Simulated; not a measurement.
# K2I2Cu2Cl2, PBE0: a self-consistent calculation at fixed positions

Program: an electronic-structure code (development build), plane waves with its own PAW datasets. The cell is a known structure type with other elements put in, at an estimated volume. It was generated, and needn't be a real material.

## Input

Lengths are in Å, energies in eV and positions fractional. Keys for the starting density, mixing and convergence are left out.

```yaml
crystal:
  lattice:
    - [4.636008, 0.0, 0.0]
    - [2.318004, -7.514368, 0.0]
    - [0.0, 0.0, -7.329804]
  atoms:
    - { symbol: K, position: [0.39647, 0.20706, 0.25] }
    - { symbol: K, position: [0.60353, 0.79294, 0.75] }
    - { symbol: I, position: [0.29755, 0.4049, 0.75] }
    - { symbol: I, position: [0.70245, 0.5951, 0.25] }
    - { symbol: Cu, position: [0.88317, 0.23366, 0.75] }
    - { symbol: Cu, position: [0.11683, 0.76634, 0.25] }
    - { symbol: Cl, position: [0.0, 0.0, 0.5] }
    - { symbol: Cl, position: [0.0, 0.0, 0.0] }
kpoints:
  mp_grid: { grid: [2, 1, 2], shift: [0, 0, 0] }
magnetization:
  spin_polarized: false
scf:
  occupations: { method: fermi_dirac }
hamiltonian:
  pseudopotentials: { kind: paw }
  xc: pbe0
basis:
  ecutwfc: 420
```

## Result

The hybrid ran on the mesh above. Its free energy and density were then corrected to a 4×3×3 mesh, by adding the change that a PBE run showed between the two meshes.

- Free energy: -33529.6210 eV per cell, -4191.2026 eV per atom (its zero depends on the PAW datasets)
- Valence electrons: 104
- k-points at the start of the run: 4
- Spin: not polarised

Electrons near each atom are the smooth valence density's integral over a sphere (radii in Å: K 1.40, I 1.40, Cu 1.40, Cl 1.28). The spheres may overlap, only waves up to 11 Å⁻¹ are summed, and the values aren't ionic charges.

| Atom | Electrons |
|---|---|
| K 1 | 7.79 |
| K 2 | 7.79 |
| I 3 | 15.17 |
| I 4 | 15.17 |
| Cu 5 | 18.26 |
| Cu 6 | 18.26 |
| Cl 7 | 6.25 |
| Cl 8 | 6.25 |

Long-wave Fourier components of the smooth valence density, as its integral over the cell times exp(-iG·r), in electrons:

| h k l | d, Å | Re | Im |
|---|---|---|---|
| 0 1 0 | 7.514 | -5.00 | 0.00 |
| 0 1 1 | 5.247 | 36.5 | 0.00 |
| 0 1 -1 | 5.247 | -36.5 | 0.00 |
| 1 0 0 | 4.430 | 17.0 | 0.00 |
| 1 1 0 | 4.430 | 17.0 | 0.00 |
| 1 0 1 | 3.791 | -5.53 | 0.00 |
| 1 0 -1 | 3.791 | 5.53 | 0.00 |
| 1 1 1 | 3.791 | 5.54 | 0.00 |
| 1 1 -1 | 3.791 | -5.54 | 0.00 |
| 0 2 0 | 3.757 | -23.3 | 0.00 |
| 0 0 2 | 3.665 | -57.7 | 0.00 |
| 1 2 0 | 3.403 | 11.8 | 0.00 |
| 1 -1 0 | 3.403 | 11.8 | 0.00 |
| 0 2 1 | 3.344 | -20.1 | 0.00 |

This state isn't known to be the ground state.
